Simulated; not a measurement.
# MnCl2, r2SCAN0: a self-consistent calculation at fixed positions

Program: an electronic-structure code (development build), plane waves with its own PAW datasets. The cell is strained, with displaced atoms. It was generated, and needn't be a real material.

## Input

Lengths are in Å, energies in eV and positions fractional. Keys for the starting density, mixing and convergence are left out.

```yaml
crystal:
  lattice:
    - [3.683544, -0.01374, -0.014094]
    - [-1.853671, 3.242526, -0.027662]
    - [-0.014334, -2.220418, 5.948235]
  atoms:
    - { symbol: Mn, position: [0.053338, 0.026352, 0.023294], spin: 4.5 }
    - { symbol: Cl, position: [0.259568, 0.441739, 0.777356], spin: 0.0 }
    - { symbol: Cl, position: [0.751775, 0.463994, 0.243453], spin: 0.0 }
kpoints:
  mp_grid: { grid: [2, 2, 1], shift: [0, 0, 0] }
magnetization:
  spin_polarized: true
scf:
  occupations: { method: cold, width: 0.1801 }
hamiltonian:
  pseudopotentials: { kind: paw }
  xc: r2scan0
basis:
  ecutwfc: 500
```

## Result

The hybrid ran on the mesh above. Its free energy and density were then corrected to a 6×6×3 mesh, by adding the change that an r2SCAN run showed between the two meshes.

- Free energy: -6074.8034 eV per cell, -2024.9345 eV per atom (its zero depends on the PAW datasets)
- Valence electrons: 29
- k-points at the start of the run: 4
- Spin: collinear
- Total spin moment of the cell: about 5.0 μB

Electrons near each atom are the smooth valence density's integral over a sphere (radii in Å: Mn 1.40, Cl 1.28). The spheres may overlap, only waves up to 11 Å⁻¹ are summed, and the values aren't ionic charges. The spin moments are the program's own, from other spheres that don't overlap.

| Atom | Electrons | Spin moment, μB |
|---|---|---|
| Mn 1 | 13.88 | 4.42 |
| Cl 2 | 6.28 | 0.08 |
| Cl 3 | 6.31 | 0.08 |

Long-wave Fourier components of the smooth valence density, as the integral over the cell of the density times exp(-iG·r), in electrons:

| h k l | d, Å | Re | Im |
|---|---|---|---|
| 0 0 1 | 5.924 | 14.3 | -1.97 |
| 0 1 -1 | 3.195 | 9.34 | -0.71 |
| 1 -1 0 | 3.158 | 11.1 | -2.01 |
| 1 0 0 | 3.131 | 9.71 | -3.46 |
| 1 -1 1 | 3.024 | 3.39 | -0.50 |
| 1 0 -1 | 3.020 | 3.04 | -2.18 |
| 0 1 0 | 3.019 | 3.38 | -3.83 |
| 0 0 2 | 2.962 | 3.18 | -2.09 |
| 0 1 -2 | 2.642 | 14.4 | 3.48 |
| 1 -1 -1 | 2.598 | 14.8 | -1.67 |
| 1 0 1 | 2.571 | 13.6 | -4.89 |
| 1 0 -2 | 2.395 | 7.92 | -0.49 |
| 1 -1 2 | 2.388 | 6.59 | -3.27 |
| 0 1 1 | 2.367 | 8.12 | -2.80 |

This state isn't known to be the ground state. The atoms' spin moments are those before the correction to the finer mesh.
